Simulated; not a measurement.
# Ba4Au4Al2, r2SCAN: a self-consistent calculation at fixed positions

Program: an electronic-structure code (development build), plane waves with its own PAW datasets. The cell is a known structure type with other elements put in, then strained and with its atoms displaced. It was generated, and needn't be a real material.

## Input

Lengths are in Å, energies in eV and positions fractional. Keys for the starting density, mixing and convergence are left out.

```yaml
crystal:
  lattice:
    - [-5.541184, -0.027623, 3.230804]
    - [5.533732, 0.006107, 3.217964]
    - [0.021508, 8.231362, 3.196647]
  atoms:
    - { symbol: Ba, position: [0.344176, 0.626951, 0.146725] }
    - { symbol: Ba, position: [0.694502, 0.370248, 0.903309] }
    - { symbol: Ba, position: [0.31783, 0.500595, 0.590303] }
    - { symbol: Ba, position: [0.120837, 0.909599, 0.422613] }
    - { symbol: Au, position: [0.769116, 0.083769, 0.24308] }
    - { symbol: Au, position: [0.297965, 0.993195, 0.762008] }
    - { symbol: Au, position: [0.801499, 0.982984, 0.737594] }
    - { symbol: Au, position: [0.752935, 0.602945, 0.307947] }
    - { symbol: Al, position: [0.960831, 0.004158, 0.018041] }
    - { symbol: Al, position: [0.709752, 0.194745, 0.547291] }
kpoints:
  mp_grid: { grid: [4, 4, 3], shift: [0.5, 0.0, 0.5] }
magnetization:
  spin_polarized: false
scf:
  occupations: { method: fermi_dirac }
  lower_state_search: "off"
hamiltonian:
  pseudopotentials: { kind: paw }
  xc: r2scan
basis:
  ecutwfc: 500
```

## Result

- Free energy: -77597.2282 eV per cell, -7759.7228 eV per atom (its zero depends on the PAW datasets)
- Energy extrapolated to zero smearing: -77597.1144 eV per cell
- Valence electrons: 122
- k-points at the start of the run: 24
- Spin: not polarised

Electrons near each atom are the smooth valence density's integral over a sphere (radii in Å: Ba 1.40, Au 1.40, Al 1.40). The spheres may overlap, only waves up to 11 Å⁻¹ are summed, and the values aren't ionic charges.

| Atom | Electrons |
|---|---|
| Ba 1 | 7.39 |
| Ba 2 | 7.37 |
| Ba 3 | 7.42 |
| Ba 4 | 7.45 |
| Au 5 | 17.93 |
| Au 6 | 17.90 |
| Au 7 | 17.98 |
| Au 8 | 17.95 |
| Al 9 | 2.04 |
| Al 10 | 2.27 |

Long-wave Fourier components of the smooth valence density, as its integral over the cell times exp(-iG·r), in electrons:

| h k l | d, Å | Re | Im |
|---|---|---|---|
| 0 0 1 | 8.242 | -8.08 | 0.23 |
| 1 -1 0 | 5.537 | 4.37 | 2.16 |
| 1 0 0 | 5.298 | 0.00 | 24.5 |
| 0 1 0 | 5.279 | 25.6 | 5.76 |
| 0 1 1 | 5.270 | 7.84 | 18.5 |
| 1 0 1 | 5.270 | 19.4 | -2.02 |
| 1 -1 -1 | 4.609 | -12.8 | 4.52 |
| 1 -1 1 | 4.583 | -2.70 | 1.20 |
| 0 0 2 | 4.121 | -46.2 | 6.73 |
| 1 0 -1 | 3.932 | -26.0 | 4.43 |
| 0 1 -1 | 3.916 | -4.48 | -28.4 |
| 0 1 2 | 3.905 | -32.5 | -3.97 |
| 1 0 2 | 3.897 | -13.1 | -19.9 |
| 1 -1 -2 | 3.316 | -26.0 | -8.90 |

This state isn't known to be the ground state.
